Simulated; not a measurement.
# BeCr, r2SCAN: a self-consistent calculation at fixed positions

Program: an electronic-structure code (development build), plane waves with its own PAW datasets. The cell is a known structure type with other elements put in, at an estimated volume. It was generated, and needn't be a real material.

## Input

Lengths are in Å, energies in eV and positions fractional. Keys for the starting density, mixing and convergence are left out.

```yaml
crystal:
  lattice:
    - [0.0, 2.048978, 2.048978]
    - [2.048978, 0.0, 2.048978]
    - [2.048978, 2.048978, 0.0]
  atoms:
    - { symbol: Be, position: [0.0, 0.0, 0.0] }
    - { symbol: Cr, position: [0.5, 0.5, 0.5] }
kpoints:
  mp_grid: { grid: [7, 7, 7], shift: [0.0, 0.0, 0.0] }
magnetization:
  spin_polarized: false
scf:
  occupations: { method: fermi_dirac, width: 0.0548 }
  lower_state_search: "off"
hamiltonian:
  pseudopotentials: { kind: paw }
  xc: r2scan
basis:
  ecutwfc: 500
```

## Result

- Free energy: -3474.3114 eV per cell, -1737.1557 eV per atom (its zero depends on the PAW datasets)
- Energy extrapolated to zero smearing: -3474.3071 eV per cell
- Valence electrons: 16
- k-points at the start of the run: 20
- Spin: not polarised

Electrons near each atom are the smooth valence density's integral over a sphere (radii in Å: Be 1.31, Cr 1.40). The spheres may overlap, only waves up to 11 Å⁻¹ are summed, and the values aren't ionic charges.

| Atom | Electrons |
|---|---|
| Be 1 | 3.55 |
| Cr 2 | 14.20 |

Long-wave Fourier components of the smooth valence density, as its integral over the cell times exp(-iG·r), in electrons:

| h k l | d, Å | Re | Im |
|---|---|---|---|
| 0 0 1 | 2.366 | -7.46 | 0.00 |
| 0 1 0 | 2.366 | -7.46 | 0.00 |
| 1 0 0 | 2.366 | -7.46 | 0.00 |
| 1 1 1 | 2.366 | -7.46 | 0.00 |
| 0 1 1 | 2.049 | 6.84 | 0.00 |
| 1 0 1 | 2.049 | 6.84 | 0.00 |
| 1 1 0 | 2.049 | 6.84 | 0.00 |
| 0 1 -1 | 1.449 | 4.12 | 0.00 |
| 1 0 -1 | 1.449 | 4.12 | 0.00 |
| 1 1 2 | 1.449 | 4.12 | 0.00 |
| 1 -1 0 | 1.449 | 4.12 | 0.00 |
| 1 2 1 | 1.449 | 4.12 | 0.00 |
| 2 1 1 | 1.449 | 4.12 | 0.00 |
| 0 1 2 | 1.236 | -3.13 | 0.00 |

This state isn't known to be the ground state.
